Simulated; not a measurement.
# CSiH2, PBE: a self-consistent calculation at fixed positions

Program: an electronic-structure code (development build), plane waves with its own PAW datasets. The system is an isolated atom, molecule or cluster in a periodic box.

## Input

Lengths are in Å, energies in eV and positions fractional. Keys for the starting density, mixing and convergence are left out.

```yaml
crystal:
  lattice:
    - [12.188856, 0.0, 0.0]
    - [0.0, 13.476476, 0.0]
    - [0.0, 0.0, 13.728414]
  atoms:
    - { symbol: C, position: [0.475804353, 0.543423104, 0.549245625] }
    - { symbol: Si, position: [0.51591566, 0.476038094, 0.470016526] }
    - { symbol: H, position: [0.448969405, 0.593927736, 0.601379799] }
    - { symbol: H, position: [0.551030595, 0.406072264, 0.398620201] }
kpoints:
  mp_grid: { grid: [1, 1, 1], shift: [0.0, 0.0, 0.0] }
magnetization:
  spin_polarized: false
scf:
  occupations: { method: fermi_dirac }
  lower_state_search: "off"
hamiltonian:
  pseudopotentials: { kind: paw }
  xc: pbe
basis:
  ecutwfc: 420
```

## Result

- Free energy: -913.1962 eV per cell, -228.2990 eV per atom (its zero depends on the PAW datasets)
- Energy extrapolated to zero smearing: -913.1962 eV per cell
- Valence electrons: 10
- k-points at the start of the run: 1
- Spin: not polarised

Electrons near each atom are the smooth valence density's integral over a sphere (radii in Å: C 1.06, Si 1.40, H 0.66). The spheres may overlap, only waves up to 11 Å⁻¹ are summed, and the values aren't ionic charges.

| Atom | Electrons |
|---|---|
| C 1 | 4.14 |
| Si 2 | 4.30 |
| H 3 | 0.90 |
| H 4 | 0.70 |

Long-wave Fourier components of the smooth valence density, as its integral over the cell times exp(-iG·r), in electrons:

| h k l | d, Å | Re | Im |
|---|---|---|---|
| 0 0 1 | 13.728 | -9.01 | 0.61 |
| 0 1 0 | 13.476 | -9.10 | 0.60 |
| 1 0 0 | 12.189 | -9.33 | -0.28 |
| 0 1 1 | 9.617 | 7.27 | -1.16 |
| 0 1 -1 | 9.617 | 9.18 | 0.02 |
| 1 0 1 | 9.115 | 8.96 | -0.34 |
| 1 0 -1 | 9.115 | 7.87 | 0.87 |
| 1 1 0 | 9.040 | 8.99 | -0.31 |
| 1 -1 0 | 9.040 | 8.01 | 0.85 |
| 1 1 1 | 7.550 | -7.68 | 0.89 |
| 1 1 -1 | 7.550 | -8.52 | -0.30 |
| 1 -1 1 | 7.550 | -8.63 | -0.25 |
| 1 -1 -1 | 7.550 | -5.91 | -1.37 |
| 0 0 2 | 6.864 | 6.49 | -1.14 |

This state isn't known to be the ground state.
